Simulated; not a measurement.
# Pb4Pd2, a composed functional: a self-consistent calculation at fixed positions

Program: an electronic-structure code (development build), plane waves with its own PAW datasets. The cell is a known structure type with other elements put in, at an estimated volume. It was generated, and needn't be a real material.

## Input

Lengths are in Å, energies in eV and positions fractional. Keys for the starting density, mixing and convergence are left out.

```yaml
crystal:
  lattice:
    - [0.0, 0.0, 5.533169]
    - [3.583106, -3.583106, 2.766584]
    - [3.583106, 3.583106, -2.766584]
  atoms:
    - { symbol: Pb, position: [0.658, 0.5, 0.816] }
    - { symbol: Pb, position: [0.158, 0.184, 0.5] }
    - { symbol: Pb, position: [0.342, 0.5, 0.184] }
    - { symbol: Pb, position: [0.842, 0.816, 0.5] }
    - { symbol: Pd, position: [0.25, 0.0, 0.0] }
    - { symbol: Pd, position: [0.75, 0.0, 0.0] }
kpoints:
  mp_grid: { grid: [4, 4, 4], shift: [0.0, 0.0, 0.0] }
magnetization:
  spin_polarized: false
scf:
  occupations: { method: methfessel_paxton, width: 0.0378 }
  lower_state_search: "off"
hamiltonian:
  pseudopotentials: { kind: paw }
  xc: { exchange: r2scan, correlation: pbe }
basis:
  ecutwfc: 500
```

## Result

- Free energy: -61648.1874 eV per cell, -10274.6979 eV per atom (its zero depends on the PAW datasets)
- Energy extrapolated to zero smearing: -61648.1870 eV per cell
- Valence electrons: 92
- k-points at the start of the run: 13
- Spin: not polarised

Electrons near each atom are the smooth valence density's integral over a sphere (radii in Å: Pb 1.40, Pd 1.40). The spheres may overlap, only waves up to 11 Å⁻¹ are summed, and the values aren't ionic charges.

| Atom | Electrons |
|---|---|
| Pb 1 | 11.98 |
| Pb 2 | 11.98 |
| Pb 3 | 11.98 |
| Pb 4 | 11.98 |
| Pd 5 | 17.28 |
| Pd 6 | 17.28 |

Long-wave Fourier components of the smooth valence density, as its integral over the cell times exp(-iG·r), in electrons:

| h k l | d, Å | Re | Im |
|---|---|---|---|
| 0 1 0 | 5.067 | 17.7 | 0.00 |
| 0 0 1 | 5.067 | 17.7 | 0.00 |
| 0 1 1 | 3.583 | 12.3 | 0.00 |
| 0 1 -1 | 3.583 | 12.3 | 0.00 |
| 1 1 1 | 2.773 | 21.0 | 0.00 |
| 1 2 0 | 2.773 | -21.0 | 0.00 |
| 1 -1 -1 | 2.773 | -21.0 | 0.00 |
| 1 0 1 | 2.773 | -21.0 | 0.00 |
| 1 0 -2 | 2.773 | 21.0 | 0.00 |
| 1 2 -1 | 2.773 | 21.0 | 0.00 |
| 1 -1 0 | 2.773 | 21.0 | 0.00 |
| 1 1 -2 | 2.773 | -21.0 | 0.00 |
| 2 1 -1 | 2.767 | 5.59 | 0.00 |
| 0 2 0 | 2.534 | 24.0 | 0.00 |

This state isn't known to be the ground state.
